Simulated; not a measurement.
# NdRh3B, PBE +U: a self-consistent calculation at fixed positions

Program: an electronic-structure code (development build), plane waves with its own PAW datasets. The cell is a known structure type with other elements put in, at an estimated volume. It was generated, and needn't be a real material.

## Input

Lengths are in Å, energies in eV and positions fractional. Keys for the starting density, mixing and convergence are left out.

```yaml
crystal:
  lattice:
    - [4.22982222, 0.0, 0.0]
    - [0.0, 4.22982222, 0.0]
    - [0.0, 0.0, 4.22982222]
  atoms:
    - { symbol: Nd, position: [0.0, 0.0, 0.0], spin: 0.0 }
    - { symbol: Rh, position: [0.0, 0.5, 0.5], spin: -2.46 }
    - { symbol: Rh, position: [0.5, 0.0, 0.5], spin: 2.46 }
    - { symbol: Rh, position: [0.5, 0.5, 0.0], spin: -2.46 }
    - { symbol: B, position: [0.5, 0.5, 0.5] }
kpoints:
  mp_grid: { grid: [4, 4, 4], shift: [0.5, 0.5, 0.5] }
magnetization:
  spin_polarized: true
scf:
  occupations: { method: fermi_dirac }
hamiltonian:
  pseudopotentials: { kind: paw }
  xc: pbe
  hubbard:
    projectors: all-electron-ortho-atomic
    sites: [{ species: Nd, l: f, u_eff: 6.13 }]
basis:
  ecutwfc: 420
```

## Result

- Free energy: -26698.3311 eV per cell, -5339.6662 eV per atom (its zero depends on the PAW datasets)
- Energy extrapolated to zero smearing: -26698.2866 eV per cell
- Valence electrons: 68
- k-points at the start of the run: 32 (the crystal's symmetry wasn't imposed)
- Spin: collinear
- Total spin moment of the cell: about -2.9 μB

Electrons near each atom are the smooth valence density's integral over a sphere (radii in Å: Nd 1.40, Rh 1.40, B 1.15). The spheres may overlap, only waves up to 11 Å⁻¹ are summed, and the values aren't ionic charges. The spin moments are the program's own, from other spheres that don't overlap.

| Atom | Electrons | Spin moment, μB |
|---|---|---|
| Nd 1 | 11.61 | -2.99 |
| Rh 2 | 16.45 | 0.04 |
| Rh 3 | 16.45 | 0.04 |
| Rh 4 | 16.45 | 0.04 |
| B 5 | 3.33 | 0.00 |

Eigenvalues of the Hubbard occupation matrices (spin up; spin down):

- Nd 1 4f: 0.01 0.01 0.01 0.01 0.01 0.01 0.01; 0.01 0.01 0.01 0.01 1.00 1.00 1.00

Long-wave Fourier components of the smooth valence density, as its integral over the cell times exp(-iG·r), in electrons:

| h k l | d, Å | Re | Im |
|---|---|---|---|
| 0 0 1 | 4.230 | -6.13 | 0.00 |
| 0 1 0 | 4.230 | -6.13 | 0.00 |
| 1 0 0 | 4.230 | -6.13 | 0.00 |
| 0 1 1 | 2.991 | -2.90 | 0.00 |
| 0 1 -1 | 2.991 | -2.90 | 0.00 |
| 1 0 1 | 2.991 | -2.90 | 0.00 |
| 1 0 -1 | 2.991 | -2.90 | 0.00 |
| 1 1 0 | 2.991 | -2.90 | 0.00 |
| 1 -1 0 | 2.991 | -2.90 | 0.00 |
| 1 1 1 | 2.442 | 30.0 | 0.00 |
| 1 1 -1 | 2.442 | 30.0 | 0.00 |
| 1 -1 1 | 2.442 | 30.0 | 0.00 |
| 1 -1 -1 | 2.442 | 30.0 | 0.00 |
| 0 0 2 | 2.115 | 25.8 | 0.00 |

This state isn't known to be the ground state. An open f shell has many self-consistent states, and a run often ends in a higher one.
